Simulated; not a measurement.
# Mo2Zn2O8, r2SCAN: a self-consistent calculation at fixed positions

Program: an electronic-structure code (development build), plane waves with its own PAW datasets. The cell is disordered. It was generated, and needn't be a real material.

## Input

Lengths are in Å, energies in eV and positions fractional. Keys for the starting density, mixing and convergence are left out.

```yaml
crystal:
  lattice:
    - [4.944209, -0.588678, -0.052714]
    - [-0.401672, 5.68197, -0.158699]
    - [-0.265949, 0.685141, 5.251917]
  atoms:
    - { symbol: Mo, position: [0.196311, 0.284935, 0.611096] }
    - { symbol: Mo, position: [0.54581, 0.896705, 0.802498] }
    - { symbol: Zn, position: [0.759876, 0.139213, 0.240808] }
    - { symbol: Zn, position: [0.405974, 0.72742, 0.313858] }
    - { symbol: O, position: [0.995889, 0.837119, 0.3196] }
    - { symbol: O, position: [0.171098, 0.158735, 0.076072] }
    - { symbol: O, position: [0.200091, 0.541343, 0.966921] }
    - { symbol: O, position: [0.469917, 0.395976, 0.1541] }
    - { symbol: O, position: [0.700144, 0.309267, 0.591925] }
    - { symbol: O, position: [0.654672, 0.484438, 0.856244] }
    - { symbol: O, position: [0.894061, 0.693695, 0.640688] }
    - { symbol: O, position: [0.016763, 0.837462, 0.966365] }
kpoints:
  mp_grid: { grid: [4, 3, 4], shift: [0.0, 0.5, 0.5] }
magnetization:
  spin_polarized: false
scf:
  occupations: { method: fermi_dirac, width: 0.0792 }
  lower_state_search: "off"
hamiltonian:
  pseudopotentials: { kind: paw }
  xc: r2scan
basis:
  ecutwfc: 500
```

## Result

- Free energy: -21102.4270 eV per cell, -1758.5356 eV per atom (its zero depends on the PAW datasets)
- Energy extrapolated to zero smearing: -21102.3314 eV per cell
- Valence electrons: 100
- k-points at the start of the run: 24
- Spin: not polarised

Electrons near each atom are the smooth valence density's integral over a sphere (radii in Å: Mo 1.40, Zn 1.40, O 0.95). The spheres may overlap, only waves up to 11 Å⁻¹ are summed, and the values aren't ionic charges.

| Atom | Electrons |
|---|---|
| Mo 1 | 11.92 |
| Mo 2 | 11.99 |
| Zn 3 | 11.10 |
| Zn 4 | 11.09 |
| O 5 | 5.39 |
| O 6 | 5.36 |
| O 7 | 5.36 |
| O 8 | 5.40 |
| O 9 | 5.44 |
| O 10 | 5.35 |
| O 11 | 5.32 |
| O 12 | 5.32 |

Long-wave Fourier components of the smooth valence density, as the integral over the cell of the density times exp(-iG·r), in electrons:

| h k l | d, Å | Re | Im |
|---|---|---|---|
| 0 1 0 | 5.573 | 1.58 | 0.53 |
| 0 0 1 | 5.265 | 3.13 | -0.57 |
| 1 0 0 | 4.883 | -5.52 | -0.95 |
| 1 -1 0 | 4.055 | 2.90 | 8.55 |
| 0 1 1 | 4.017 | 1.01 | -2.37 |
| 1 0 -1 | 3.687 | 0.47 | -2.64 |
| 0 1 -1 | 3.662 | 1.60 | 9.29 |
| 1 0 1 | 3.482 | -3.03 | -2.68 |
| 1 -1 -1 | 3.407 | -4.61 | -4.15 |
| 1 1 0 | 3.382 | 6.09 | 4.92 |
| 1 -1 1 | 3.048 | 9.49 | 1.57 |
| 1 1 1 | 2.867 | 8.70 | -20.1 |
| 1 1 -1 | 2.824 | -2.81 | 26.9 |
| 0 2 0 | 2.787 | -16.4 | 5.83 |

This state isn't known to be the ground state.
